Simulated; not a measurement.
# K4La4O8, r2SCAN: a self-consistent calculation at fixed positions

Program: an electronic-structure code (development build), plane waves with its own PAW datasets. The cell is strained, with displaced atoms. It was generated, and needn't be a real material.

## Input

Lengths are in Å, energies in eV and positions fractional. Keys for the starting density, mixing and convergence are left out.

```yaml
crystal:
  lattice:
    - [5.639373, 3.253781, -0.004371]
    - [-3.760067, 6.508401, -0.007906]
    - [1.879439, 1.076696, 6.358791]
  atoms:
    - { symbol: K, position: [0.942609, 0.011704, 0.01274] }
    - { symbol: K, position: [0.034017, 0.493078, 0.979755] }
    - { symbol: K, position: [0.463915, 0.26676, 0.013807] }
    - { symbol: K, position: [0.470117, 0.736534, 0.039784] }
    - { symbol: La, position: [0.966125, 0.228348, 0.520672] }
    - { symbol: La, position: [0.992514, 0.75712, 0.512849] }
    - { symbol: La, position: [0.483889, 0.99799, 0.505537] }
    - { symbol: La, position: [0.509385, 0.518841, 0.504486] }
    - { symbol: O, position: [0.305437, 0.265111, 0.695279] }
    - { symbol: O, position: [0.26266, 0.74761, 0.684095] }
    - { symbol: O, position: [0.734715, 0.998681, 0.726192] }
    - { symbol: O, position: [0.756056, 0.50308, 0.700704] }
    - { symbol: O, position: [0.255873, 0.016647, 0.272751] }
    - { symbol: O, position: [0.257678, 0.49817, 0.271739] }
    - { symbol: O, position: [0.762032, 0.271786, 0.288833] }
    - { symbol: O, position: [0.673548, 0.706537, 0.284326] }
kpoints:
  mp_grid: { grid: [3, 3, 3], shift: [0.5, 0.0, 0.5] }
magnetization:
  spin_polarized: false
scf:
  occupations: { method: fermi_dirac }
  lower_state_search: "off"
hamiltonian:
  pseudopotentials: { kind: paw }
  xc: r2scan
basis:
  ecutwfc: 500
```

## Result

- Free energy: -35798.8180 eV per cell, -2237.4261 eV per atom (its zero depends on the PAW datasets)
- Energy extrapolated to zero smearing: -35798.8180 eV per cell
- Valence electrons: 128
- k-points at the start of the run: 14
- Spin: not polarised

Electrons near each atom are the smooth valence density's integral over a sphere (radii in Å: K 1.40, La 1.40, O 0.95). The spheres may overlap, only waves up to 11 Å⁻¹ are summed, and the values aren't ionic charges.

| Atom | Electrons |
|---|---|
| K 1 | 7.86 |
| K 2 | 7.87 |
| K 3 | 7.91 |
| K 4 | 7.95 |
| La 5 | 8.18 |
| La 6 | 8.14 |
| La 7 | 8.18 |
| La 8 | 8.47 |
| O 9 | 5.62 |
| O 10 | 5.67 |
| O 11 | 5.64 |
| O 12 | 5.63 |
| O 13 | 5.60 |
| O 14 | 5.59 |
| O 15 | 5.61 |
| O 16 | 5.70 |

Long-wave Fourier components of the smooth valence density, as the integral over the cell of the density times exp(-iG·r), in electrons:

| h k l | d, Å | Re | Im |
|---|---|---|---|
| 0 1 0 | 7.516 | -3.17 | -0.44 |
| 0 0 1 | 6.360 | -14.5 | -0.80 |
| 1 0 0 | 6.164 | -6.27 | -0.71 |
| 1 0 1 | 5.374 | -0.52 | 0.98 |
| 0 1 -1 | 4.860 | -1.55 | -3.02 |
| 0 1 1 | 4.850 | -0.30 | -1.13 |
| 1 1 0 | 4.767 | 3.54 | -1.31 |
| 1 -1 0 | 4.766 | 1.16 | 4.72 |
| 1 -1 1 | 4.375 | 3.81 | 3.23 |
| 1 1 1 | 4.368 | -9.68 | 3.34 |
| 1 0 -1 | 3.850 | 3.08 | -5.36 |
| 0 2 0 | 3.758 | 1.20 | -3.84 |
| 1 1 -1 | 3.429 | 5.15 | 7.61 |
| 1 -1 -1 | 3.425 | -0.76 | 7.10 |

This state isn't known to be the ground state.
